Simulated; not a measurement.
# Ca2Mg2C4O12, r2SCAN: a self-consistent calculation at fixed positions

Program: an electronic-structure code (development build), plane waves with its own PAW datasets. The cell is disordered. It was generated, and needn't be a real material. It carries a charge of -1 e.

## Input

Lengths are in Å, energies in eV and positions fractional. Keys for the starting density, mixing and convergence are left out.

```yaml
crystal:
  lattice:
    - [6.427695, 0.147117, -0.157115]
    - [0.604152, 6.082905, -0.839168]
    - [1.225848, -0.435154, 6.031027]
  atoms:
    - { symbol: Ca, position: [0.26634, 0.953205, 0.099229] }
    - { symbol: Ca, position: [0.036889, 0.404443, 0.988913] }
    - { symbol: Mg, position: [0.31062, 0.609065, 0.643723] }
    - { symbol: Mg, position: [0.599549, 0.276493, 0.897098] }
    - { symbol: C, position: [0.029395, 0.501789, 0.4367] }
    - { symbol: C, position: [0.017873, 0.102424, 0.617472] }
    - { symbol: C, position: [0.250056, 0.249448, 0.477412] }
    - { symbol: C, position: [0.600275, 0.651421, 0.839492] }
    - { symbol: O, position: [0.397611, 0.859059, 0.435384] }
    - { symbol: O, position: [0.339032, 0.560973, 0.206677] }
    - { symbol: O, position: [0.5794, 0.056624, 0.487623] }
    - { symbol: O, position: [0.903983, 0.803795, 0.244118] }
    - { symbol: O, position: [0.09243, 0.801146, 0.44272] }
    - { symbol: O, position: [0.802762, 0.873493, 0.554787] }
    - { symbol: O, position: [0.629212, 0.805322, 0.193904] }
    - { symbol: O, position: [0.987958, 0.794374, 0.899512] }
    - { symbol: O, position: [0.722129, 0.57827, 0.332086] }
    - { symbol: O, position: [0.715508, 0.910007, 0.933591] }
    - { symbol: O, position: [0.53359, 0.920328, 0.728725] }
    - { symbol: O, position: [0.526727, 0.209179, 0.268837] }
kpoints:
  mp_grid: { grid: [3, 3, 3], shift: [0.5, 0.5, 0.0] }
magnetization:
  spin_polarized: false
scf:
  occupations: { method: fermi_dirac }
  lower_state_search: "off"
hamiltonian:
  pseudopotentials: { kind: paw }
  xc: r2scan
total_charge: -1
basis:
  ecutwfc: 500
```

## Result

- Free energy: -15261.1751 eV per cell, -763.0588 eV per atom (its zero depends on the PAW datasets)
- Energy extrapolated to zero smearing: -15261.0055 eV per cell
- Valence electrons: 129
- k-points at the start of the run: 14
- Spin: not polarised

Electrons near each atom are the smooth valence density's integral over a sphere (radii in Å: Ca 1.40, Mg 1.40, C 1.06, O 0.95). The spheres may overlap, only waves up to 11 Å⁻¹ are summed, and the values aren't ionic charges.

| Atom | Electrons |
|---|---|
| Ca 1 | 8.48 |
| Ca 2 | 8.42 |
| Mg 3 | 8.94 |
| Mg 4 | 8.75 |
| C 5 | 3.13 |
| C 6 | 3.16 |
| C 7 | 3.26 |
| C 8 | 3.23 |
| O 9 | 5.41 |
| O 10 | 5.43 |
| O 11 | 5.35 |
| O 12 | 5.36 |
| O 13 | 5.45 |
| O 14 | 5.34 |
| O 15 | 5.34 |
| O 16 | 5.48 |
| O 17 | 5.35 |
| O 18 | 5.41 |
| O 19 | 5.51 |
| O 20 | 5.41 |

Long-wave Fourier components of the smooth valence density, as the integral over the cell of the density times exp(-iG·r), in electrons:

| h k l | d, Å | Re | Im |
|---|---|---|---|
| 1 0 0 | 6.252 | -11.9 | 1.69 |
| 0 1 0 | 5.987 | 10.3 | 24.4 |
| 0 0 1 | 5.942 | -2.90 | -6.90 |
| 1 0 1 | 4.817 | -0.09 | 6.47 |
| 0 1 -1 | 4.743 | -9.09 | -9.33 |
| 1 1 0 | 4.719 | -9.65 | 15.6 |
| 1 -1 0 | 4.014 | -6.70 | 2.26 |
| 1 0 -1 | 3.931 | 4.73 | 6.26 |
| 1 -1 1 | 3.840 | -12.1 | -8.85 |
| 0 1 1 | 3.836 | 0.53 | -6.24 |
| 1 1 -1 | 3.720 | 3.57 | -8.79 |
| 1 1 1 | 3.672 | -4.94 | 3.52 |
| 2 0 0 | 3.126 | 5.18 | -9.54 |
| 2 0 1 | 3.028 | 8.56 | -4.12 |

This state isn't known to be the ground state.
